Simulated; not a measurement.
# Ni2O6Ca4, r2SCAN +U: a self-consistent calculation at fixed positions

Program: an electronic-structure code (development build), plane waves with its own PAW datasets. The cell is a known structure type with other elements put in, at an estimated volume. It was generated, and needn't be a real material.

## Input

Lengths are in Å, energies in eV and positions fractional. Keys for the starting density, mixing and convergence are left out.

```yaml
crystal:
  lattice:
    - [4.79092232, 0.0, 0.0]
    - [0.0, 4.51767431, 0.0]
    - [1.52171977, 0.0, -10.63891445]
  atoms:
    - { symbol: Ni, position: [0.202, 0.5, 0.495] }
    - { symbol: Ni, position: [0.702, 0.0, 0.495] }
    - { symbol: O, position: [0.183, 0.0, 0.503] }
    - { symbol: O, position: [0.683, 0.5, 0.503] }
    - { symbol: O, position: [0.337, 0.5, 0.323] }
    - { symbol: O, position: [0.837, 0.0, 0.323] }
    - { symbol: Ca, position: [0.312, 0.0, 0.273] }
    - { symbol: Ca, position: [0.812, 0.5, 0.273] }
    - { symbol: Ca, position: [0.182, 0.0, 0.719] }
    - { symbol: Ca, position: [0.682, 0.5, 0.719] }
    - { symbol: O, position: [0.218, 0.5, 0.662] }
    - { symbol: O, position: [0.718, 0.0, 0.662] }
kpoints:
  mp_grid: { grid: [4, 4, 2], shift: [0.5, 0.5, 0.0] }
magnetization:
  spin_polarized: true
scf:
  occupations: { method: fermi_dirac, width: 0.1324 }
hamiltonian:
  pseudopotentials: { kind: paw }
  xc: r2scan
  hubbard:
    projectors: all-electron-ortho-atomic
    sites: [{ species: Ni, l: d, u_eff: 1.6 }]
total_charge: 1
basis:
  ecutwfc: 500
```

## Result

- Free energy: -22401.6744 eV per cell, -1866.8062 eV per atom (its zero depends on the PAW datasets)
- Energy extrapolated to zero smearing: -22401.6116 eV per cell
- Valence electrons: 111
- k-points at the start of the run: 16 (the crystal's symmetry wasn't imposed)
- Spin: collinear
- Total spin moment of the cell: about 0.0 μB

Electrons near each atom are the smooth valence density's integral over a sphere (radii in Å: Ni 1.38, O 0.95, Ca 1.40). The spheres may overlap, only waves up to 11 Å⁻¹ are summed, and the values aren't ionic charges. The spin moments are the program's own, from other spheres that don't overlap.

| Atom | Electrons | Spin moment, μB |
|---|---|---|
| Ni 1 | 17.70 | -1.38 |
| Ni 2 | 17.70 | 1.38 |
| O 3 | 5.55 | 0.14 |
| O 4 | 5.55 | -0.14 |
| O 5 | 5.71 | 0.03 |
| O 6 | 5.71 | -0.03 |
| Ca 7 | 8.56 | 0.00 |
| Ca 8 | 8.56 | 0.00 |
| Ca 9 | 8.57 | 0.00 |
| Ca 10 | 8.57 | 0.00 |
| O 11 | 5.72 | 0.04 |
| O 12 | 5.72 | -0.04 |

Long-wave Fourier components of the smooth valence density, as its integral over the cell times exp(-iG·r), in electrons:

| h k l | d, Å | Re | Im |
|---|---|---|---|
| 0 0 1 | 10.639 | -64.9 | -1.59 |
| 0 0 2 | 5.319 | 1.35 | -1.07 |
| 0 0 3 | 3.546 | -5.55 | 1.67 |
| 1 1 0 | 3.271 | -0.86 | 13.5 |
| 1 -1 0 | 3.271 | -0.86 | 13.5 |
| 1 1 1 | 3.216 | 2.95 | -19.0 |
| 1 -1 1 | 3.216 | 2.95 | -19.0 |
| 1 1 -1 | 3.044 | 2.73 | -25.2 |
| 1 -1 -1 | 3.044 | 2.73 | -25.2 |
| 1 1 2 | 2.916 | -7.47 | 29.1 |
| 1 -1 2 | 2.916 | -7.47 | 29.1 |
| 1 1 -2 | 2.672 | -5.27 | 24.4 |
| 1 -1 -2 | 2.672 | -5.27 | 24.4 |
| 0 0 4 | 2.660 | 42.3 | 2.87 |

This state isn't known to be the ground state.
